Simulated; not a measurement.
# Cl2N5S4P, r2SCAN: a self-consistent calculation at fixed positions

Program: an electronic-structure code (development build), plane waves with its own PAW datasets. The cell is a slab in vacuum. It was generated, and needn't be a real material.

## Input

Lengths are in Å, energies in eV and positions fractional. Keys for the starting density, mixing and convergence are left out.

```yaml
crystal:
  lattice:
    - [5.954182, 0.0, 0.0]
    - [-0.139949, 6.955396, 0.0]
    - [0.0, 0.0, 16.824967]
  atoms:
    - { symbol: Cl, position: [0.008562, 0.50815, 0.221139] }
    - { symbol: Cl, position: [0.522358, 0.492175, 0.118551] }
    - { symbol: "N", position: [0.432248, 0.765603, 0.036397] }
    - { symbol: "N", position: [0.860102, 0.22714, 0.150462] }
    - { symbol: "N", position: [0.448554, 0.235997, 0.039142] }
    - { symbol: "N", position: [0.868251, 0.773157, 0.150295] }
    - { symbol: S, position: [0.55151, 0.999172, 0.165686] }
    - { symbol: S, position: [0.108434, 0.988675, 0.260742] }
    - { symbol: "N", position: [0.403705, 0.496685, 0.258887] }
    - { symbol: S, position: [0.040364, 0.766807, 0.027752] }
    - { symbol: S, position: [0.054748, 0.21461, 0.028622] }
    - { symbol: P, position: [0.433685, 0.995292, 0.273424] }
kpoints:
  mp_grid: { grid: [3, 3, 1], shift: [0.0, 0.5, 0.0] }
magnetization:
  spin_polarized: false
scf:
  occupations: { method: fermi_dirac }
  lower_state_search: "off"
hamiltonian:
  pseudopotentials: { kind: paw }
  xc: r2scan
basis:
  ecutwfc: 500
```

## Result

- Free energy: -8442.4870 eV per cell, -703.5406 eV per atom (its zero depends on the PAW datasets)
- Energy extrapolated to zero smearing: -8442.3107 eV per cell
- Valence electrons: 68
- k-points at the start of the run: 5
- Spin: not polarised

Electrons near each atom are the smooth valence density's integral over a sphere (radii in Å: Cl 1.28, N 1.02, S 1.32, P 1.39). The spheres may overlap, only waves up to 11 Å⁻¹ are summed, and the values aren't ionic charges.

| Atom | Electrons |
|---|---|
| Cl 1 | 5.90 |
| Cl 2 | 5.86 |
| N 3 | 4.11 |
| N 4 | 4.13 |
| N 5 | 4.12 |
| N 6 | 4.14 |
| S 7 | 5.26 |
| S 8 | 5.28 |
| N 9 | 4.07 |
| S 10 | 4.73 |
| S 11 | 4.73 |
| P 12 | 4.99 |

Long-wave Fourier components of the smooth valence density, as its integral over the cell times exp(-iG·r), in electrons:

| h k l | d, Å | Re | Im |
|---|---|---|---|
| 0 0 1 | 16.825 | 34.7 | -44.2 |
| 0 0 2 | 8.412 | -6.75 | -27.7 |
| 0 1 0 | 6.955 | 1.13 | 0.51 |
| 0 1 1 | 6.428 | -0.05 | -0.19 |
| 0 1 -1 | 6.428 | -0.85 | 0.05 |
| 1 0 0 | 5.953 | -1.17 | -4.54 |
| 1 0 1 | 5.612 | -2.18 | 0.71 |
| 1 0 -1 | 5.612 | 0.52 | -1.02 |
| 0 0 3 | 5.608 | -1.61 | -0.54 |
| 0 1 2 | 5.361 | 0.31 | 2.08 |
| 0 1 -2 | 5.361 | 1.04 | -2.99 |
| 1 0 2 | 4.859 | 4.94 | 0.50 |
| 1 0 -2 | 4.859 | -8.06 | -2.55 |
| 1 -1 0 | 4.568 | 0.74 | -1.65 |

This state isn't known to be the ground state.
